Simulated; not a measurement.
# Sn2H2Ga, BLYP: a self-consistent calculation at fixed positions

Program: an electronic-structure code (development build), plane waves with its own PAW datasets. The cell is a known structure type with other elements put in, at an estimated volume, with no exact symmetry. It was generated, and needn't be a real material.

## Input

Lengths are in Å, energies in eV and positions fractional. Keys for the starting density, mixing and convergence are left out.

```yaml
crystal:
  lattice:
    - [2.17666363, 3.78046835, 0.00550131]
    - [-2.20584649, 3.79731681, -0.00125218]
    - [0.00722394, 0.00262423, 4.68728854]
  atoms:
    - { symbol: Sn, position: [0.336549, 0.333101, 0.46561] }
    - { symbol: Sn, position: [0.667376, 0.662892, 0.525643] }
    - { symbol: H, position: [0.336814, 0.329843, 0.107514] }
    - { symbol: H, position: [0.662273, 0.665114, 0.892016] }
    - { symbol: Ga, position: [0.999941, 0.001535, 0.996927] }
kpoints:
  mp_grid: { grid: [5, 5, 4], shift: [0.0, 0.0, 0.5] }
magnetization:
  spin_polarized: false
scf:
  occupations: { method: fermi_dirac, width: 0.1319 }
  lower_state_search: "off"
hamiltonian:
  pseudopotentials: { kind: paw }
  xc: blyp
basis:
  ecutwfc: 420
```

## Result

- Free energy: -15901.7180 eV per cell, -3180.3436 eV per atom (its zero depends on the PAW datasets)
- Energy extrapolated to zero smearing: -15901.6794 eV per cell
- Valence electrons: 43
- k-points at the start of the run: 50
- Spin: not polarised

Electrons near each atom are the smooth valence density's integral over a sphere (radii in Å: Sn 1.40, H 0.66, Ga 1.40). The spheres may overlap, only waves up to 11 Å⁻¹ are summed, and the values aren't ionic charges.

| Atom | Electrons |
|---|---|
| Sn 1 | 12.78 |
| Sn 2 | 12.75 |
| H 3 | 0.71 |
| H 4 | 0.70 |
| Ga 5 | 11.68 |

Long-wave Fourier components of the smooth valence density, as its integral over the cell times exp(-iG·r), in electrons:

| h k l | d, Å | Re | Im |
|---|---|---|---|
| 0 0 1 | 4.687 | -9.17 | -0.37 |
| 0 1 0 | 3.806 | -0.59 | -0.23 |
| 1 1 0 | 3.789 | -0.06 | -0.11 |
| 1 0 0 | 3.781 | -0.57 | 0.12 |
| 0 1 -1 | 2.958 | 19.9 | -0.41 |
| 0 1 1 | 2.952 | 13.1 | 0.29 |
| 1 1 1 | 2.948 | 19.5 | 0.38 |
| 1 0 1 | 2.948 | 13.1 | 0.25 |
| 1 1 -1 | 2.945 | 12.7 | -0.42 |
| 1 0 -1 | 2.938 | 19.7 | -0.59 |
| 0 0 2 | 2.344 | 19.9 | 0.95 |
| 1 2 0 | 2.196 | 20.3 | 0.05 |
| 1 -1 0 | 2.191 | 20.3 | -0.23 |
| 2 1 0 | 2.181 | 20.2 | -0.18 |

This state isn't known to be the ground state.
